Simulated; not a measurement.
# MnCr2, PBE: a self-consistent calculation at fixed positions

Program: an electronic-structure code (development build), plane waves with its own PAW datasets. The cell is a known structure type with other elements put in, at an estimated volume, with no exact symmetry. It was generated, and needn't be a real material.

## Input

Lengths are in Å, energies in eV and positions fractional. Keys for the starting density, mixing and convergence are left out.

```yaml
crystal:
  lattice:
    - [2.73523549, 0.07184316, -0.00771313]
    - [-1.35892886, 2.20304674, -0.03888184]
    - [-0.21568048, 0.12777502, 6.31780895]
  atoms:
    - { symbol: Mn, position: [0.009630565, 0.990923116, 0.99226814], spin: 2.93, spin_axis: [-0.85717, 0.4961, -0.13837] }
    - { symbol: Cr, position: [0.338935969, 0.67635897, 0.330331409], spin: 1.95, spin_axis: [0.36026, 0.93117, 0.056] }
    - { symbol: Cr, position: [0.675607844, 0.376641563, 0.656734992], spin: 1.95, spin_axis: [0.18145, -0.81461, -0.5509] }
kpoints:
  mp_grid: { grid: [7, 8, 3], shift: [0.0, 0.0, 0.5] }
magnetization:
  noncollinear: true
  spin_orbit: false
scf:
  occupations: { method: fermi_dirac }
hamiltonian:
  pseudopotentials: { kind: paw }
  xc: pbe
basis:
  ecutwfc: 420
```

## Result

The moments were held by a constraint that the input above leaves out: spin_locking {"lock_directions": true}.

- Free energy: -10653.2279 eV per cell, -3551.0760 eV per atom (its zero depends on the PAW datasets)
- Energy extrapolated to zero smearing: -10653.1456 eV per cell
- Valence electrons: 43
- k-points at the start of the run: 168
- Spin: spinor wavefunctions
- Total spin moment of the cell: about (-1.1, 0.5, -0.3) μB

Electrons near each atom are the smooth valence density's integral over a sphere (radii in Å: Mn 1.40, Cr 1.40). The spheres may overlap, only waves up to 11 Å⁻¹ are summed, and the values aren't ionic charges. The spin moments are the program's own, under a smooth weight round each atom that overlaps its neighbours', so an atom can show some of a neighbour's spin and they needn't add up to the total.

| Atom | Electrons | Spin moment (x, y, z), μB |
|---|---|---|
| Mn 1 | 14.70 | -1.15, 0.66, -0.19 |
| Cr 2 | 13.64 | 0.00, 0.00, 0.00 |
| Cr 3 | 13.66 | 0.04, -0.21, -0.14 |

Long-wave Fourier components of the smooth valence density, as its integral over the cell times exp(-iG·r), in electrons:

| h k l | d, Å | Re | Im |
|---|---|---|---|
| 0 0 1 | 6.319 | 0.55 | 0.13 |
| 0 0 2 | 3.159 | 1.76 | 0.32 |
| 1 0 0 | 2.365 | 1.09 | -0.18 |
| 1 -1 0 | 2.302 | 2.23 | -1.76 |
| 0 1 0 | 2.238 | -0.26 | 1.91 |
| 1 0 -1 | 2.237 | 22.9 | -2.17 |
| 1 0 1 | 2.193 | 1.09 | -0.06 |
| 1 -1 -1 | 2.185 | -0.04 | -1.99 |
| 1 -1 1 | 2.141 | 21.7 | 1.69 |
| 0 1 1 | 2.111 | 21.5 | -0.90 |
| 0 1 -1 | 2.108 | 2.63 | 1.16 |
| 0 0 3 | 2.106 | 21.4 | 2.81 |
| 1 0 -2 | 1.921 | 0.24 | -0.25 |
| 1 -1 -2 | 1.889 | 19.0 | -1.00 |
